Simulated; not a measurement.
# Na4O8Ga4, a composed functional: a self-consistent calculation at fixed positions

Program: an electronic-structure code (development build), plane waves with its own PAW datasets. The cell is disordered. It was generated, and needn't be a real material.

## Input

Lengths are in Å, energies in eV and positions fractional. Keys for the starting density, mixing and convergence are left out.

```yaml
crystal:
  lattice:
    - [6.038887, 0.081347, 0.171755]
    - [-0.469115, 6.190751, -0.427158]
    - [0.931442, 0.429671, 6.43958]
  atoms:
    - { symbol: Na, position: [0.911729, 0.063186, 0.423421] }
    - { symbol: Na, position: [0.882323, 0.336528, 0.030032] }
    - { symbol: Na, position: [0.370335, 0.375718, 0.794389] }
    - { symbol: Na, position: [0.798934, 0.573947, 0.51466] }
    - { symbol: O, position: [0.379427, 0.687236, 0.033] }
    - { symbol: O, position: [0.401833, 0.653973, 0.524034] }
    - { symbol: O, position: [0.688685, 0.133961, 0.77219] }
    - { symbol: O, position: [0.097638, 0.631882, 0.732672] }
    - { symbol: O, position: [0.53066, 0.91671, 0.332699] }
    - { symbol: O, position: [0.474502, 0.30334, 0.131818] }
    - { symbol: O, position: [0.629618, 0.846278, 0.830501] }
    - { symbol: O, position: [0.535622, 0.025269, 0.076026] }
    - { symbol: Ga, position: [0.722792, 0.733965, 0.113175] }
    - { symbol: Ga, position: [0.029395, 0.943859, 0.869674] }
    - { symbol: Ga, position: [0.407343, 0.968667, 0.642852] }
    - { symbol: Ga, position: [0.223362, 0.427579, 0.357933] }
kpoints:
  mp_grid: { grid: [3, 3, 3], shift: [0.5, 0.5, 0.5] }
magnetization:
  spin_polarized: false
scf:
  occupations: { method: cold, width: 0.2248 }
  lower_state_search: "off"
hamiltonian:
  pseudopotentials: { kind: paw }
  xc: { exchange: { b88: 0.69, slater: 0.31 }, correlation: lyp }
basis:
  ecutwfc: 420
```

## Result

- Free energy: -25424.5173 eV per cell, -1589.0323 eV per atom (its zero depends on the PAW datasets)
- Energy extrapolated to zero smearing: -25424.5166 eV per cell
- Valence electrons: 136
- k-points at the start of the run: 14
- Spin: not polarised

Electrons near each atom are the smooth valence density's integral over a sphere (radii in Å: Na 1.40, O 0.95, Ga 1.40). The spheres may overlap, only waves up to 11 Å⁻¹ are summed, and the values aren't ionic charges.

| Atom | Electrons |
|---|---|
| Na 1 | 8.28 |
| Na 2 | 8.34 |
| Na 3 | 8.39 |
| Na 4 | 8.30 |
| O 5 | 5.36 |
| O 6 | 5.48 |
| O 7 | 5.44 |
| O 8 | 5.43 |
| O 9 | 5.48 |
| O 10 | 5.41 |
| O 11 | 5.44 |
| O 12 | 5.29 |
| Ga 13 | 12.09 |
| Ga 14 | 11.91 |
| Ga 15 | 12.10 |
| Ga 16 | 11.85 |

Long-wave Fourier components of the smooth valence density, as the integral over the cell of the density times exp(-iG·r), in electrons:

| h k l | d, Å | Re | Im |
|---|---|---|---|
| 0 0 1 | 6.424 | 6.14 | 8.51 |
| 0 1 0 | 6.210 | 7.03 | 11.6 |
| 1 0 0 | 5.940 | -15.0 | 3.17 |
| 1 0 1 | 4.789 | 6.59 | 14.0 |
| 0 1 -1 | 4.470 | 9.07 | -13.0 |
| 0 1 1 | 4.460 | 1.23 | 12.7 |
| 1 -1 0 | 4.434 | 1.15 | 17.6 |
| 1 1 0 | 4.165 | -12.3 | 6.53 |
| 1 0 -1 | 4.031 | -8.40 | 9.79 |
| 1 -1 1 | 3.892 | 19.4 | -12.9 |
| 1 1 1 | 3.701 | 0.35 | 13.7 |
| 1 -1 -1 | 3.447 | -7.30 | 2.78 |
| 1 1 -1 | 3.319 | 8.53 | -7.59 |
| 0 0 2 | 3.212 | 4.97 | 2.07 |

This state isn't known to be the ground state.
